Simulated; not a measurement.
# IrBaO3, r2SCAN with spin-orbit coupling: a self-consistent calculation at fixed positions

Program: an electronic-structure code (development build), plane waves with its own PAW datasets. The cell is strained, with displaced atoms. It was generated, and needn't be a real material.

## Input

Lengths are in Å, energies in eV and positions fractional. Keys for the starting density, mixing and convergence are left out.

```yaml
crystal:
  lattice:
    - [3.920401, 0.021649, 0.056866]
    - [0.021649, 3.979321, 0.043905]
    - [0.056866, 0.043905, 4.069393]
  atoms:
    - { symbol: Ir, position: [0.993579, 0.95644, 0.980668], spin: 1, spin_axis: [0.01397, 0.01079, 0.99984] }
    - { symbol: Ba, position: [0.503186, 0.522841, 0.482022] }
    - { symbol: O, position: [0.467088, 0.027727, 0.998294] }
    - { symbol: O, position: [0.002692, 0.503106, 0.04067] }
    - { symbol: O, position: [0.044301, 0.014427, 0.483762] }
kpoints:
  mp_grid: { grid: [5, 5, 5], shift: [0.0, 0.5, 0.0] }
magnetization:
  noncollinear: true
  spin_orbit: true
scf:
  occupations: { method: gaussian, width: 0.0567 }
hamiltonian:
  pseudopotentials: { kind: paw_fr }
  xc: r2scan
basis:
  ecutwfc: 500
```

## Result

- Free energy: -19580.7341 eV per cell, -3916.1468 eV per atom (its zero depends on the PAW datasets)
- Energy extrapolated to zero smearing: -19580.7322 eV per cell
- Valence electrons: 45
- k-points at the start of the run: 125
- Spin: spinor wavefunctions
- Total spin moment of the cell: about (0.0, 0.0, 0.6) μB

Electrons near each atom are the smooth valence density's integral over a sphere (radii in Å: Ir 1.40, Ba 1.40, O 0.95). The spheres may overlap, only waves up to 11 Å⁻¹ are summed, and the values aren't ionic charges. The spin moments are the program's own, under a smooth weight round each atom that overlaps its neighbours', so an atom can show some of a neighbour's spin and they needn't add up to the total.

| Atom | Electrons | Spin moment (x, y, z), μB |
|---|---|---|
| Ir 1 | 16.63 | 0.00, 0.00, 0.32 |
| Ba 2 | 7.46 | 0.00, 0.00, 0.00 |
| O 3 | 5.80 | 0.00, 0.00, 0.14 |
| O 4 | 5.84 | 0.00, 0.00, 0.14 |
| O 5 | 5.73 | 0.00, 0.00, 0.05 |

Long-wave Fourier components of the smooth valence density, as its integral over the cell times exp(-iG·r), in electrons:

| h k l | d, Å | Re | Im |
|---|---|---|---|
| 0 0 1 | 4.067 | 11.8 | -0.91 |
| 0 1 0 | 3.978 | 11.5 | 2.76 |
| 1 0 0 | 3.919 | 11.9 | -1.95 |
| 0 1 1 | 2.875 | 7.48 | 3.99 |
| 1 0 1 | 2.863 | 7.97 | 0.48 |
| 0 1 -1 | 2.814 | 7.80 | -0.34 |
| 1 1 0 | 2.807 | 7.07 | 0.84 |
| 1 0 -1 | 2.783 | 7.93 | 0.65 |
| 1 -1 0 | 2.777 | 7.66 | -4.15 |
| 1 1 1 | 2.349 | -5.93 | 5.21 |
| 1 -1 1 | 2.299 | -4.94 | -1.38 |
| 1 -1 -1 | 2.288 | -5.28 | -3.75 |
| 1 1 -1 | 2.273 | -4.84 | 2.61 |
| 0 0 2 | 2.034 | 15.5 | 0.83 |

This state isn't known to be the ground state.
